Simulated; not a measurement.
# C3ONH7, a composed functional: a self-consistent calculation at fixed positions

Program: an electronic-structure code (development build), plane waves with its own PAW datasets. The system is an isolated atom, molecule or cluster in a periodic box.

## Input

Lengths are in Å, energies in eV and positions fractional. Keys for the starting density, mixing and convergence are left out.

```yaml
crystal:
  lattice:
    - [13.691174, 0.0, 0.0]
    - [0.0, 12.835164, 0.0]
    - [0.0, 0.0, 13.42741]
  atoms:
    - { symbol: C, position: [0.573874151, 0.475553941, 0.517192791] }
    - { symbol: C, position: [0.505554575, 0.539340796, 0.438789945] }
    - { symbol: O, position: [0.415146128, 0.557866636, 0.481984812] }
    - { symbol: C, position: [0.434642248, 0.53338319, 0.586809425] }
    - { symbol: "N", position: [0.513216047, 0.459353661, 0.604086535] }
    - { symbol: H, position: [0.585956316, 0.398073062, 0.480451336] }
    - { symbol: H, position: [0.634900863, 0.516346983, 0.529920552] }
    - { symbol: H, position: [0.551092507, 0.610551474, 0.431511206] }
    - { symbol: H, position: [0.499918176, 0.501064193, 0.372271018] }
    - { symbol: H, position: [0.438622009, 0.603996063, 0.627728982] }
    - { symbol: H, position: [0.365099137, 0.503034587, 0.621144764] }
    - { symbol: H, position: [0.488971337, 0.389448526, 0.60475577] }
kpoints:
  mp_grid: { grid: [1, 1, 1], shift: [0, 0, 0] }
magnetization:
  spin_polarized: false
scf:
  occupations: { method: fermi_dirac }
hamiltonian:
  pseudopotentials: { kind: paw }
  xc:
    exchange: pbe
    correlation: pbe
    exx: [{ coeff: 0.181, omega: 0.594 }, { coeff: 0.047 }]
basis:
  ecutwfc: 420
```

## Result

- Free energy: -1814.1912 eV per cell, -151.1826 eV per atom (its zero depends on the PAW datasets)
- Valence electrons: 30
- k-points at the start of the run: 1
- Spin: not polarised

Electrons near each atom are the smooth valence density's integral over a sphere (radii in Å: C 1.06, O 0.95, N 1.02, H 0.66). The spheres may overlap, only waves up to 11 Å⁻¹ are summed, and the values aren't ionic charges.

| Atom | Electrons |
|---|---|
| C 1 | 4.75 |
| C 2 | 4.85 |
| O 3 | 5.96 |
| C 4 | 4.79 |
| N 5 | 5.59 |
| H 6 | 0.85 |
| H 7 | 1.01 |
| H 8 | 0.88 |
| H 9 | 0.98 |
| H 10 | 0.93 |
| H 11 | 0.85 |
| H 12 | 1.10 |

Long-wave Fourier components of the smooth valence density, as its integral over the cell times exp(-iG·r), in electrons:

| h k l | d, Å | Re | Im |
|---|---|---|---|
| 1 0 0 | 13.691 | -26.8 | -1.95 |
| 0 0 1 | 13.427 | -26.2 | 4.21 |
| 0 1 0 | 12.835 | -27.6 | 2.25 |
| 1 0 1 | 9.586 | 24.1 | -2.17 |
| 1 0 -1 | 9.586 | 22.5 | 5.26 |
| 1 1 0 | 9.364 | 26.7 | -0.08 |
| 1 -1 0 | 9.364 | 22.7 | 3.67 |
| 0 1 1 | 9.278 | 25.2 | -6.07 |
| 0 1 -1 | 9.278 | 23.0 | 1.76 |
| 1 1 1 | 7.681 | -25.1 | 4.14 |
| 1 1 -1 | 7.681 | -21.5 | -3.35 |
| 1 -1 1 | 7.681 | -19.2 | -0.11 |
| 1 -1 -1 | 7.681 | -20.1 | -6.37 |
| 2 0 0 | 6.846 | 18.8 | 3.09 |

This state isn't known to be the ground state.
